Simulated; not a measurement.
# Ni5Er, r2SCAN: a self-consistent calculation at fixed positions

Program: an electronic-structure code (development build), plane waves with its own PAW datasets. The cell is strained, with displaced atoms. It was generated, and needn't be a real material.

## Input

Lengths are in Å, energies in eV and positions fractional. Keys for the starting density, mixing and convergence are left out.

```yaml
crystal:
  lattice:
    - [4.803627, -0.173617, -0.201077]
    - [-2.55217, 4.313733, 0.184286]
    - [-0.164209, 0.078972, 4.037334]
  atoms:
    - { symbol: Ni, position: [0.327035, 0.675469, 0.992776] }
    - { symbol: Ni, position: [0.651904, 0.360886, 0.979808] }
    - { symbol: Er, position: [0.969953, 0.989161, 0.005614] }
    - { symbol: Ni, position: [0.498789, 0.984095, 0.452484] }
    - { symbol: Ni, position: [0.520899, 0.512799, 0.518865] }
    - { symbol: Ni, position: [0.003051, 0.509151, 0.506641] }
kpoints:
  mp_grid: { grid: [5, 4, 5], shift: [0.5, 0.5, 0.5] }
magnetization:
  spin_polarized: false
scf:
  occupations: { method: fermi_dirac, width: 0.0234 }
  lower_state_search: standard
hamiltonian:
  pseudopotentials: { kind: paw }
  xc: r2scan
basis:
  ecutwfc: 500
```

## Result

- Free energy: -41323.2700 eV per cell, -6887.2117 eV per atom (its zero depends on the PAW datasets)
- Energy extrapolated to zero smearing: -41323.2341 eV per cell
- Valence electrons: 112
- k-points at the start of the run: 50
- Spin: not polarised

Electrons near each atom are the smooth valence density's integral over a sphere (radii in Å: Ni 1.38, Er 1.40). The spheres may overlap, only waves up to 11 Å⁻¹ are summed, and the values aren't ionic charges.

| Atom | Electrons |
|---|---|
| Ni 1 | 17.91 |
| Ni 2 | 17.96 |
| Er 3 | 20.06 |
| Ni 4 | 17.88 |
| Ni 5 | 18.01 |
| Ni 6 | 17.96 |

Long-wave Fourier components of the smooth valence density, as its integral over the cell times exp(-iG·r), in electrons:

| h k l | d, Å | Re | Im |
|---|---|---|---|
| 1 -1 0 | 4.290 | -11.2 | -0.21 |
| 0 1 0 | 4.217 | -15.2 | 6.83 |
| 1 0 0 | 4.042 | -14.5 | 3.76 |
| 0 0 1 | 4.025 | 2.44 | -0.02 |
| 1 -1 -1 | 3.076 | 14.7 | -4.00 |
| 0 1 1 | 2.964 | 14.7 | -8.43 |
| 1 0 -1 | 2.928 | 13.7 | -0.90 |
| 0 1 -1 | 2.862 | 12.3 | 7.49 |
| 1 -1 1 | 2.812 | 17.1 | 3.39 |
| 1 0 1 | 2.782 | 11.3 | 1.40 |
| 1 -2 0 | 2.500 | 23.8 | 10.9 |
| 2 -1 0 | 2.391 | 22.8 | 10.5 |
| 1 1 0 | 2.353 | 23.2 | -0.96 |
| 1 -2 -1 | 2.197 | 43.1 | 0.42 |

This state isn't known to be the ground state.
